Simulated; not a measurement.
# Hg2Cl8CuRb2, a composed functional: a self-consistent calculation at fixed positions

Program: an electronic-structure code (development build), plane waves with its own PAW datasets. The cell is a known structure type with other elements put in, at an estimated volume. It was generated, and needn't be a real material.

## Input

Lengths are in Å, energies in eV and positions fractional. Keys for the starting density, mixing and convergence are left out.

```yaml
crystal:
  lattice:
    - [5.73324577, 3.41483795, 0.0]
    - [5.73324577, -3.41483795, 0.0]
    - [3.36238697, 0.0, -9.2581864]
  atoms:
    - { symbol: Hg, position: [0.1336, 0.1336, 0.6018] }
    - { symbol: Hg, position: [0.8664, 0.8664, 0.3982] }
    - { symbol: Cl, position: [0.9191, 0.9191, 0.691] }
    - { symbol: Cl, position: [0.0809, 0.0809, 0.309] }
    - { symbol: Cl, position: [0.8981, 0.3693, 0.865] }
    - { symbol: Cl, position: [0.6307, 0.1019, 0.135] }
    - { symbol: Cl, position: [0.1019, 0.6307, 0.135] }
    - { symbol: Cl, position: [0.3693, 0.8981, 0.865] }
    - { symbol: Cu, position: [0.0, 0.0, 0.0] }
    - { symbol: Rb, position: [0.3732, 0.3732, 0.8335] }
    - { symbol: Rb, position: [0.6268, 0.6268, 0.1665] }
    - { symbol: Cl, position: [0.3472, 0.3472, 0.499] }
    - { symbol: Cl, position: [0.6528, 0.6528, 0.501] }
kpoints:
  mp_grid: { grid: [3, 3, 2], shift: [0.5, 0.5, 0.0] }
magnetization:
  spin_polarized: false
scf:
  occupations: { method: fermi_dirac }
  lower_state_search: "off"
hamiltonian:
  pseudopotentials: { kind: paw }
  xc: { exchange: { b88: 0.81, rpbe: 0.19 }, correlation: lda }
basis:
  ecutwfc: 420
```

## Result

- Free energy: -50022.4513 eV per cell, -3847.8809 eV per atom (its zero depends on the PAW datasets)
- Energy extrapolated to zero smearing: -50022.3939 eV per cell
- Valence electrons: 133
- k-points at the start of the run: 8
- Spin: not polarised

Electrons near each atom are the smooth valence density's integral over a sphere (radii in Å: Hg 1.40, Cl 1.28, Cu 1.40, Rb 1.40). The spheres may overlap, only waves up to 11 Å⁻¹ are summed, and the values aren't ionic charges.

| Atom | Electrons |
|---|---|
| Hg 1 | 18.59 |
| Hg 2 | 18.59 |
| Cl 3 | 6.26 |
| Cl 4 | 6.26 |
| Cl 5 | 6.25 |
| Cl 6 | 6.25 |
| Cl 7 | 6.25 |
| Cl 8 | 6.25 |
| Cu 9 | 18.49 |
| Rb 10 | 7.47 |
| Rb 11 | 7.47 |
| Cl 12 | 6.26 |
| Cl 13 | 6.26 |

Long-wave Fourier components of the smooth valence density, as its integral over the cell times exp(-iG·r), in electrons:

| h k l | d, Å | Re | Im |
|---|---|---|---|
| 0 0 1 | 9.258 | -4.21 | 0.00 |
| 0 1 0 | 5.769 | 35.5 | 0.00 |
| 1 0 0 | 5.769 | 35.5 | 0.00 |
| 1 1 1 | 5.554 | 36.8 | 0.00 |
| 1 1 0 | 5.389 | 12.8 | 0.00 |
| 0 1 1 | 5.355 | 17.4 | 0.00 |
| 1 0 1 | 5.355 | 17.4 | 0.00 |
| 0 0 2 | 4.629 | 19.8 | 0.00 |
| 0 1 -1 | 4.538 | -19.3 | 0.00 |
| 1 0 -1 | 4.538 | -19.3 | 0.00 |
| 1 1 2 | 4.314 | -5.53 | 0.00 |
| 1 1 -1 | 4.090 | 3.57 | 0.00 |
| 0 1 2 | 3.983 | 4.02 | 0.00 |
| 1 0 2 | 3.983 | 4.02 | 0.00 |

This state isn't known to be the ground state.
